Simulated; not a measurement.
# Pd10B4, r2SCAN: a self-consistent calculation at fixed positions

Program: an electronic-structure code (development build), plane waves with its own PAW datasets. The cell is strained, with displaced atoms. It was generated, and needn't be a real material.

## Input

Lengths are in Å, energies in eV and positions fractional. Keys for the starting density, mixing and convergence are left out.

```yaml
crystal:
  lattice:
    - [-0.00021, 4.91644, -0.000106]
    - [6.297427, -2.458492, -0.003353]
    - [0.66258, 8.7e-05, -5.371485]
  atoms:
    - { symbol: Pd, position: [0.575106, 0.966528, 0.767503] }
    - { symbol: Pd, position: [0.360844, 0.992935, 0.20694] }
    - { symbol: Pd, position: [0.743318, 0.403999, 0.637199] }
    - { symbol: Pd, position: [0.373801, 0.593868, 0.827315] }
    - { symbol: Pd, position: [0.211557, 0.594735, 0.296837] }
    - { symbol: Pd, position: [0.662207, 0.453968, 0.209804] }
    - { symbol: B, position: [0.437107, 0.218422, 0.875506] }
    - { symbol: B, position: [0.179583, 0.802591, 0.619497] }
    - { symbol: B, position: [0.583431, 0.789574, 0.096219] }
    - { symbol: B, position: [0.771638, 0.17916, 0.447851] }
    - { symbol: Pd, position: [0.221118, 0.213163, 0.603472] }
    - { symbol: Pd, position: [0.009434, 0.827905, 0.921673] }
    - { symbol: Pd, position: [0.778166, 0.766662, 0.449411] }
    - { symbol: Pd, position: [0.968878, 0.195144, 0.072325] }
kpoints:
  mp_grid: { grid: [4, 3, 4], shift: [0.5, 0.0, 0.0] }
magnetization:
  spin_polarized: false
scf:
  occupations: { method: fermi_dirac }
  lower_state_search: "off"
hamiltonian:
  pseudopotentials: { kind: paw }
  xc: r2scan
basis:
  ecutwfc: 500
```

## Result

- Free energy: -70481.5133 eV per cell, -5034.3938 eV per atom (its zero depends on the PAW datasets)
- Energy extrapolated to zero smearing: -70481.4437 eV per cell
- Valence electrons: 192
- k-points at the start of the run: 24
- Spin: not polarised

Electrons near each atom are the smooth valence density's integral over a sphere (radii in Å: Pd 1.40, B 1.15). The spheres may overlap, only waves up to 11 Å⁻¹ are summed, and the values aren't ionic charges.

| Atom | Electrons |
|---|---|
| Pd 1 | 18.18 |
| Pd 2 | 17.80 |
| Pd 3 | 18.06 |
| Pd 4 | 17.78 |
| Pd 5 | 17.69 |
| Pd 6 | 17.67 |
| B 7 | 3.49 |
| B 8 | 3.22 |
| B 9 | 3.29 |
| B 10 | 2.94 |
| Pd 11 | 17.80 |
| Pd 12 | 17.91 |
| Pd 13 | 17.73 |
| Pd 14 | 17.40 |

Long-wave Fourier components of the smooth valence density, as its integral over the cell times exp(-iG·r), in electrons:

| h k l | d, Å | Re | Im |
|---|---|---|---|
| 0 1 0 | 6.250 | -2.30 | 7.83 |
| 0 0 1 | 5.371 | 2.62 | 2.25 |
| 1 -1 0 | 4.575 | 1.94 | -4.90 |
| 1 0 0 | 4.575 | -5.88 | 0.24 |
| 0 1 1 | 4.346 | 15.4 | 11.4 |
| 0 1 -1 | 3.846 | 10.6 | -4.64 |
| 1 0 1 | 3.563 | 3.16 | -16.0 |
| 1 -1 -1 | 3.563 | 2.09 | 2.09 |
| 1 -1 1 | 3.408 | -17.1 | 14.7 |
| 1 0 -1 | 3.408 | 8.62 | -2.01 |
| 1 -2 0 | 3.179 | -1.81 | 0.43 |
| 1 1 0 | 3.178 | 4.25 | -11.3 |
| 0 2 0 | 3.125 | 3.13 | 0.81 |
| 0 2 1 | 2.858 | -0.80 | -11.7 |

This state isn't known to be the ground state.
